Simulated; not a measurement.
# Ge8Mo4, PBE: a self-consistent calculation at fixed positions

Program: an electronic-structure code (development build), plane waves with its own PAW datasets. The cell is a slab in vacuum. It was generated, and needn't be a real material.

## Input

Lengths are in Å, energies in eV and positions fractional. Keys for the starting density, mixing and convergence are left out.

```yaml
crystal:
  lattice:
    - [6.378983, 0.0, 0.0]
    - [-0.159499, -8.300574, 0.0]
    - [0.0, 0.0, 11.227128]
  atoms:
    - { symbol: Ge, position: [0.862295, 0.070367, 0.211843] }
    - { symbol: Ge, position: [0.626392, 0.529994, 0.067207] }
    - { symbol: Ge, position: [0.362535, 0.469966, 0.219951] }
    - { symbol: Ge, position: [0.137882, 0.964464, 0.068919] }
    - { symbol: Mo, position: [0.257431, 0.168344, 0.246157] }
    - { symbol: Mo, position: [0.271919, 0.665238, 0.086689] }
    - { symbol: Mo, position: [0.785799, 0.330869, 0.224617] }
    - { symbol: Mo, position: [0.719262, 0.84822, 0.09478] }
    - { symbol: Ge, position: [0.957137, 0.626457, 0.243324] }
    - { symbol: Ge, position: [0.561078, 0.133969, 0.076647] }
    - { symbol: Ge, position: [0.422636, 0.877501, 0.224888] }
    - { symbol: Ge, position: [0.062241, 0.360162, 0.079951] }
kpoints:
  mp_grid: { grid: [3, 2, 1], shift: [0.0, 0.0, 0.0] }
magnetization:
  spin_polarized: false
scf:
  occupations: { method: fermi_dirac }
  lower_state_search: "off"
hamiltonian:
  pseudopotentials: { kind: paw }
  xc: pbe
basis:
  ecutwfc: 420
```

## Result

- Free energy: -54172.5380 eV per cell, -4514.3782 eV per atom (its zero depends on the PAW datasets)
- Energy extrapolated to zero smearing: -54172.3455 eV per cell
- Valence electrons: 168
- k-points at the start of the run: 4
- Spin: not polarised

Electrons near each atom are the smooth valence density's integral over a sphere (radii in Å: Ge 1.40, Mo 1.40). The spheres may overlap, only waves up to 11 Å⁻¹ are summed, and the values aren't ionic charges.

| Atom | Electrons |
|---|---|
| Ge 1 | 13.53 |
| Ge 2 | 13.02 |
| Ge 3 | 13.26 |
| Ge 4 | 12.94 |
| Mo 5 | 12.52 |
| Mo 6 | 12.79 |
| Mo 7 | 12.84 |
| Mo 8 | 12.65 |
| Ge 9 | 12.73 |
| Ge 10 | 12.93 |
| Ge 11 | 13.14 |
| Ge 12 | 12.99 |

Long-wave Fourier components of the smooth valence density, as its integral over the cell times exp(-iG·r), in electrons:

| h k l | d, Å | Re | Im |
|---|---|---|---|
| 0 0 1 | 11.227 | 81.8 | -118 |
| 0 1 0 | 8.301 | 0.45 | -4.96 |
| 0 1 1 | 6.675 | -5.41 | 2.95 |
| 0 1 -1 | 6.675 | 8.33 | 2.97 |
| 1 0 0 | 6.378 | -1.56 | -3.57 |
| 0 0 2 | 5.614 | -29.8 | -79.8 |
| 1 0 1 | 5.545 | -7.33 | -0.72 |
| 1 0 -1 | 5.545 | -1.52 | 1.16 |
| 1 -1 0 | 5.105 | -6.15 | 6.82 |
| 1 1 0 | 5.011 | 2.82 | -5.14 |
| 0 1 2 | 4.650 | 2.86 | 7.15 |
| 0 1 -2 | 4.650 | -0.70 | 11.7 |
| 1 -1 1 | 4.647 | 5.71 | 11.8 |
| 1 -1 -1 | 4.647 | -7.09 | -1.15 |

This state isn't known to be the ground state.
